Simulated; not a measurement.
# LiSi2O4BRh3Dy, a composed functional: a self-consistent calculation at fixed positions

Program: an electronic-structure code (development build), plane waves with its own PAW datasets. The cell is a stack of two films. It was generated, and needn't be a real material.

## Input

Lengths are in Å, energies in eV and positions fractional. Keys for the starting density, mixing and convergence are left out.

```yaml
crystal:
  lattice:
    - [4.357654, -0.055421, -0.118472]
    - [-0.055421, 4.325629, 0.204335]
    - [-0.224595, 0.387373, 8.415238]
  atoms:
    - { symbol: Li, position: [0.755176, 0.292232, 0.086955] }
    - { symbol: Si, position: [0.195905, 0.346922, 0.298355] }
    - { symbol: O, position: [0.900758, 0.592726, 0.410152] }
    - { symbol: O, position: [0.940956, 0.981298, 0.179511] }
    - { symbol: O, position: [0.580774, 0.084385, 0.403178] }
    - { symbol: O, position: [0.508124, 0.65323, 0.189648] }
    - { symbol: Si, position: [0.24498, 0.833765, 0.063491] }
    - { symbol: B, position: [0.902297, 0.692256, 0.865714] }
    - { symbol: Rh, position: [0.388399, 0.710123, 0.861669] }
    - { symbol: Rh, position: [0.888892, 0.1819, 0.864654] }
    - { symbol: Rh, position: [0.894089, 0.698473, 0.636543] }
    - { symbol: Dy, position: [0.394676, 0.211648, 0.655222] }
kpoints:
  mp_grid: { grid: [4, 4, 2], shift: [0.5, 0.5, 0.5] }
magnetization:
  spin_polarized: false
scf:
  occupations: { method: gaussian, width: 0.011 }
  lower_state_search: "off"
hamiltonian:
  pseudopotentials: { kind: paw }
  xc: { exchange: { pbe: 0.63, slater: 0.37 }, correlation: pbe }
basis:
  ecutwfc: 420
```

## Result

- Free energy: -33339.9647 eV per cell, -2778.3304 eV per atom (its zero depends on the PAW datasets)
- Energy extrapolated to zero smearing: -33339.9614 eV per cell
- Valence electrons: 109
- k-points at the start of the run: 16
- Spin: not polarised

Electrons near each atom are the smooth valence density's integral over a sphere (radii in Å: Li 1.40, Si 1.40, O 0.95, B 1.15, Rh 1.40, Dy 1.40). The spheres may overlap, only waves up to 11 Å⁻¹ are summed, and the values aren't ionic charges.

| Atom | Electrons |
|---|---|
| Li 1 | 4.27 |
| Si 2 | 3.12 |
| O 3 | 5.46 |
| O 4 | 5.57 |
| O 5 | 5.38 |
| O 6 | 5.64 |
| Si 7 | 5.31 |
| B 8 | 3.29 |
| Rh 9 | 16.80 |
| Rh 10 | 16.47 |
| Rh 11 | 16.45 |
| Dy 12 | 18.03 |

Long-wave Fourier components of the smooth valence density, as its integral over the cell times exp(-iG·r), in electrons:

| h k l | d, Å | Re | Im |
|---|---|---|---|
| 0 0 1 | 8.379 | 1.16 | 30.7 |
| 1 0 0 | 4.352 | -0.01 | 6.02 |
| 0 1 0 | 4.311 | 2.73 | 3.43 |
| 0 0 2 | 4.189 | -14.0 | 0.83 |
| 0 1 1 | 3.986 | 6.76 | 3.06 |
| 1 0 -1 | 3.947 | -3.31 | -1.42 |
| 1 0 1 | 3.782 | 6.28 | -2.91 |
| 0 1 -1 | 3.697 | -0.28 | 3.36 |
| 0 1 2 | 3.153 | -2.27 | 0.55 |
| 1 0 -2 | 3.100 | 6.08 | 1.93 |
| 1 -1 0 | 3.097 | 0.14 | -2.78 |
| 1 1 0 | 3.030 | -0.01 | 4.71 |
| 1 -1 -1 | 3.007 | -9.95 | 30.4 |
| 1 0 2 | 2.943 | 0.23 | 4.95 |

This state isn't known to be the ground state.
